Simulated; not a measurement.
# RbF, a composed functional: a self-consistent calculation at fixed positions

Program: an electronic-structure code (development build), plane waves with its own PAW datasets. The cell is strained, with displaced atoms. It was generated, and needn't be a real material.

## Input

Lengths are in Å, energies in eV and positions fractional. Keys for the starting density, mixing and convergence are left out.

```yaml
crystal:
  lattice:
    - [-0.020054, 2.788343, 2.817572]
    - [2.774287, -0.007962, 2.805479]
    - [2.799568, 2.801532, -0.033243]
  atoms:
    - { symbol: Rb, position: [0.062018, 0.959394, 0.961579] }
    - { symbol: F, position: [0.525046, 0.43776, 0.522352] }
kpoints:
  mp_grid: { grid: [6, 6, 6], shift: [0.5, 0.0, 0.5] }
magnetization:
  spin_polarized: false
scf:
  occupations: { method: fermi_dirac }
  lower_state_search: "off"
hamiltonian:
  pseudopotentials: { kind: paw }
  xc: { exchange: b88, correlation: lyp }
basis:
  ecutwfc: 420
```

## Result

- Free energy: -4093.0951 eV per cell, -2046.5475 eV per atom (its zero depends on the PAW datasets)
- Energy extrapolated to zero smearing: -4093.0951 eV per cell
- Valence electrons: 16
- k-points at the start of the run: 108
- Spin: not polarised

Electrons near each atom are the smooth valence density's integral over a sphere (radii in Å: Rb 1.40, F 0.96). The spheres may overlap, only waves up to 11 Å⁻¹ are summed, and the values aren't ionic charges.

| Atom | Electrons |
|---|---|
| Rb 1 | 7.49 |
| F 2 | 6.69 |

Long-wave Fourier components of the smooth valence density, as the integral over the cell of the density times exp(-iG·r), in electrons:

| h k l | d, Å | Re | Im |
|---|---|---|---|
| 0 0 1 | 3.270 | -1.27 | 1.92 |
| 1 0 0 | 3.249 | -1.48 | -0.83 |
| 0 1 0 | 3.231 | -0.93 | -1.05 |
| 1 1 1 | 3.219 | -1.23 | -0.05 |
| 1 1 0 | 2.828 | 9.12 | 0.74 |
| 1 0 1 | 2.799 | 8.92 | -2.15 |
| 0 1 1 | 2.797 | 8.57 | 3.15 |
| 1 0 -1 | 2.005 | 5.48 | -1.15 |
| 0 1 -1 | 1.997 | 5.24 | 2.04 |
| 2 1 1 | 1.982 | 5.64 | -0.75 |
| 1 1 2 | 1.980 | 5.60 | 0.42 |
| 1 -1 0 | 1.977 | 4.76 | -3.11 |
| 1 2 1 | 1.973 | 5.10 | 2.44 |
| 1 1 -1 | 1.713 | -2.06 | -1.56 |

This state isn't known to be the ground state.
